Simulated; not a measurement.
# S2N6O4F2, PBE: a self-consistent calculation at fixed positions

Program: an electronic-structure code (development build), plane waves with its own PAW datasets. The cell is disordered. It was generated, and needn't be a real material.

## Input

Lengths are in Å, energies in eV and positions fractional. Keys for the starting density, mixing and convergence are left out.

```yaml
crystal:
  lattice:
    - [5.974668, 0.158517, -0.053954]
    - [0.550608, 5.216214, 0.053325]
    - [0.278164, 0.538467, 6.750109]
  atoms:
    - { symbol: S, position: [0.558287, 0.725515, 0.790452] }
    - { symbol: S, position: [0.118477, 0.986677, 0.955202] }
    - { symbol: "N", position: [0.463647, 0.60953, 0.311664] }
    - { symbol: "N", position: [0.231811, 0.464816, 0.067898] }
    - { symbol: "N", position: [0.774881, 0.12284, 0.304162] }
    - { symbol: "N", position: [0.817249, 0.680314, 0.132967] }
    - { symbol: "N", position: [0.40365, 0.2656, 0.723627] }
    - { symbol: "N", position: [0.117142, 0.787539, 0.487933] }
    - { symbol: O, position: [0.826141, 0.081816, 0.655401] }
    - { symbol: O, position: [0.808133, 0.529246, 0.487036] }
    - { symbol: O, position: [0.991344, 0.483725, 0.791611] }
    - { symbol: O, position: [0.177029, 0.341454, 0.415927] }
    - { symbol: F, position: [0.604643, 0.287361, 0.009298] }
    - { symbol: F, position: [0.447053, 0.994953, 0.456827] }
kpoints:
  mp_grid: { grid: [3, 4, 3], shift: [0.0, 0.5, 0.5] }
magnetization:
  spin_polarized: false
scf:
  occupations: { method: fermi_dirac }
  lower_state_search: "off"
hamiltonian:
  pseudopotentials: { kind: paw }
  xc: pbe
basis:
  ecutwfc: 420
```

## Result

- Free energy: -7933.9610 eV per cell, -566.7115 eV per atom (its zero depends on the PAW datasets)
- Energy extrapolated to zero smearing: -7933.6731 eV per cell
- Valence electrons: 80
- k-points at the start of the run: 18
- Spin: not polarised

Electrons near each atom are the smooth valence density's integral over a sphere (radii in Å: S 1.32, N 1.02, O 0.95, F 0.96). The spheres may overlap, only waves up to 11 Å⁻¹ are summed, and the values aren't ionic charges.

| Atom | Electrons |
|---|---|
| S 1 | 4.50 |
| S 2 | 4.55 |
| N 3 | 3.95 |
| N 4 | 3.96 |
| N 5 | 3.90 |
| N 6 | 3.97 |
| N 7 | 3.95 |
| N 8 | 3.92 |
| O 9 | 5.09 |
| O 10 | 5.07 |
| O 11 | 5.10 |
| O 12 | 5.06 |
| F 13 | 6.44 |
| F 14 | 6.42 |

Long-wave Fourier components of the smooth valence density, as its integral over the cell times exp(-iG·r), in electrons:

| h k l | d, Å | Re | Im |
|---|---|---|---|
| 0 0 1 | 6.746 | -7.22 | 1.19 |
| 1 0 0 | 5.924 | -1.51 | 3.35 |
| 0 1 0 | 5.179 | -5.80 | -5.63 |
| 1 0 1 | 4.501 | -1.81 | 4.21 |
| 1 0 -1 | 4.403 | 0.12 | -1.77 |
| 0 1 1 | 4.299 | -2.89 | -0.52 |
| 1 1 0 | 4.174 | -4.48 | 3.88 |
| 0 1 -1 | 3.941 | -8.27 | -4.40 |
| 1 1 1 | 3.698 | 7.52 | 3.53 |
| 1 -1 0 | 3.672 | -4.22 | -1.59 |
| 1 1 -1 | 3.418 | 6.22 | 7.00 |
| 0 0 2 | 3.373 | 8.48 | 5.82 |
| 1 -1 -1 | 3.295 | 3.66 | -1.76 |
| 1 -1 1 | 3.160 | 7.19 | -5.30 |

This state isn't known to be the ground state.
